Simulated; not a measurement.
# Na2P2F10, a composed functional: a self-consistent calculation at fixed positions

Program: an electronic-structure code (development build), plane waves with its own PAW datasets. The cell is a known structure type with other elements put in, at an estimated volume, with no exact symmetry. It was generated, and needn't be a real material.

## Input

Lengths are in Å, energies in eV and positions fractional. Keys for the starting density, mixing and convergence are left out.

```yaml
crystal:
  lattice:
    - [4.01416705, 3.92663589, -0.22711785]
    - [4.06619315, -3.98004272, -0.12496416]
    - [4.08095579, 0.0658801, -7.5337354]
  atoms:
    - { symbol: Na, position: [0.760987, 0.260997, 0.489151] }
    - { symbol: Na, position: [0.210096, 0.792188, 0.985377] }
    - { symbol: P, position: [0.856753, 0.626167, 0.76191] }
    - { symbol: P, position: [0.599319, 0.893101, 0.289688] }
    - { symbol: F, position: [0.021821, 0.40098, 0.268837] }
    - { symbol: F, position: [0.446318, 0.108234, 0.744895] }
    - { symbol: F, position: [0.888328, 0.824715, 0.582575] }
    - { symbol: F, position: [0.883996, 0.922404, 0.111344] }
    - { symbol: F, position: [0.085892, 0.551852, 0.848688] }
    - { symbol: F, position: [0.568886, 0.081255, 0.351164] }
    - { symbol: F, position: [0.781809, 0.371664, 0.754128] }
    - { symbol: F, position: [0.349171, 0.822302, 0.215482] }
    - { symbol: F, position: [0.520682, 0.499357, 0.976341] }
    - { symbol: F, position: [0.547058, 0.526759, 0.47228] }
kpoints:
  mp_grid: { grid: [4, 4, 3], shift: [0.5, 0.0, 0.0] }
magnetization:
  spin_polarized: false
scf:
  occupations: { method: fermi_dirac }
  lower_state_search: "off"
hamiltonian:
  pseudopotentials: { kind: paw }
  xc:
    exchange: { pbe: { weight: 1.0, kappa: 0.55, mu: 0.1065 } }
    correlation: lda
basis:
  ecutwfc: 420
```

## Result

- Free energy: -12518.5280 eV per cell, -894.1806 eV per atom (its zero depends on the PAW datasets)
- Energy extrapolated to zero smearing: -12518.4051 eV per cell
- Valence electrons: 98
- k-points at the start of the run: 24
- Spin: not polarised

Electrons near each atom are the smooth valence density's integral over a sphere (radii in Å: Na 1.40, P 1.39, F 0.96). The spheres may overlap, only waves up to 11 Å⁻¹ are summed, and the values aren't ionic charges.

| Atom | Electrons |
|---|---|
| Na 1 | 9.30 |
| Na 2 | 8.50 |
| P 3 | 8.12 |
| P 4 | 8.06 |
| F 5 | 6.69 |
| F 6 | 6.65 |
| F 7 | 6.85 |
| F 8 | 6.72 |
| F 9 | 6.70 |
| F 10 | 6.99 |
| F 11 | 6.81 |
| F 12 | 6.62 |
| F 13 | 6.60 |
| F 14 | 6.61 |

Long-wave Fourier components of the smooth valence density, as its integral over the cell times exp(-iG·r), in electrons:

| h k l | d, Å | Re | Im |
|---|---|---|---|
| 0 0 1 | 7.347 | -0.66 | -0.63 |
| 1 0 1 | 5.336 | 2.80 | -16.2 |
| 0 1 1 | 5.334 | 1.98 | 3.70 |
| 0 1 0 | 5.277 | -5.22 | 5.73 |
| 1 0 0 | 5.152 | -3.63 | 12.7 |
| 1 1 1 | 4.039 | 0.36 | -1.22 |
| 1 -1 0 | 3.952 | -21.1 | -8.50 |
| 1 0 2 | 3.790 | 0.07 | -4.92 |
| 0 1 2 | 3.741 | 4.04 | -5.68 |
| 0 1 -1 | 3.683 | -5.86 | 24.9 |
| 0 0 2 | 3.674 | -1.55 | 6.72 |
| 1 1 2 | 3.615 | 37.3 | 2.10 |
| 1 0 -1 | 3.597 | 9.22 | -22.8 |
| 1 -1 1 | 3.519 | 18.3 | 1.04 |

This state isn't known to be the ground state.
